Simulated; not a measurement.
# Pd4Sr2, r2SCAN: a self-consistent calculation at fixed positions

Program: an electronic-structure code (development build), plane waves with its own PAW datasets. The cell is a known structure type with other elements put in, then strained and with its atoms displaced. It was generated, and needn't be a real material.

## Input

Lengths are in Å, energies in eV and positions fractional. Keys for the starting density, mixing and convergence are left out.

```yaml
crystal:
  lattice:
    - [0.050566, 3.670833, 3.888235]
    - [3.899195, 0.026579, 3.912222]
    - [3.929048, 3.724674, -0.003274]
  atoms:
    - { symbol: Pd, position: [0.616099, 0.629411, 0.613459] }
    - { symbol: Pd, position: [0.124872, 0.628874, 0.619922] }
    - { symbol: Pd, position: [0.655076, 0.622848, 0.130788] }
    - { symbol: Pd, position: [0.651232, 0.109302, 0.63429] }
    - { symbol: Sr, position: [0.020433, 0.002295, 0.967665] }
    - { symbol: Sr, position: [0.258518, 0.26294, 0.223782] }
kpoints:
  mp_grid: { grid: [4, 4, 4], shift: [0.5, 0.5, 0.5] }
magnetization:
  spin_polarized: false
scf:
  occupations: { method: fermi_dirac, width: 0.0714 }
  lower_state_search: "off"
hamiltonian:
  pseudopotentials: { kind: paw }
  xc: r2scan
basis:
  ecutwfc: 500
```

## Result

- Free energy: -35056.5955 eV per cell, -5842.7659 eV per atom (its zero depends on the PAW datasets)
- Energy extrapolated to zero smearing: -35056.5767 eV per cell
- Valence electrons: 92
- k-points at the start of the run: 32
- Spin: not polarised

Electrons near each atom are the smooth valence density's integral over a sphere (radii in Å: Pd 1.40, Sr 1.40). The spheres may overlap, only waves up to 11 Å⁻¹ are summed, and the values aren't ionic charges.

| Atom | Electrons |
|---|---|
| Pd 1 | 17.50 |
| Pd 2 | 17.51 |
| Pd 3 | 17.50 |
| Pd 4 | 17.50 |
| Sr 5 | 8.19 |
| Sr 6 | 8.19 |

Long-wave Fourier components of the smooth valence density, as its integral over the cell times exp(-iG·r), in electrons:

| h k l | d, Å | Re | Im |
|---|---|---|---|
| 0 0 1 | 4.447 | -14.0 | 14.7 |
| 1 1 1 | 4.441 | -18.5 | -9.04 |
| 0 1 0 | 4.398 | -13.3 | 15.5 |
| 1 0 0 | 4.362 | -11.1 | 15.9 |
| 1 1 0 | 3.902 | -0.80 | 0.14 |
| 0 1 1 | 3.888 | 0.40 | 0.64 |
| 1 0 1 | 3.684 | 1.34 | -0.10 |
| 1 2 1 | 2.762 | 8.04 | -2.84 |
| 1 0 -1 | 2.747 | 7.93 | -1.56 |
| 1 1 2 | 2.703 | 8.04 | 1.11 |
| 0 1 -1 | 2.688 | 7.78 | -5.69 |
| 2 1 1 | 2.669 | 6.65 | -9.23 |
| 1 -1 0 | 2.646 | 7.81 | 0.90 |
| 1 2 2 | 2.349 | 15.1 | -16.5 |

This state isn't known to be the ground state.
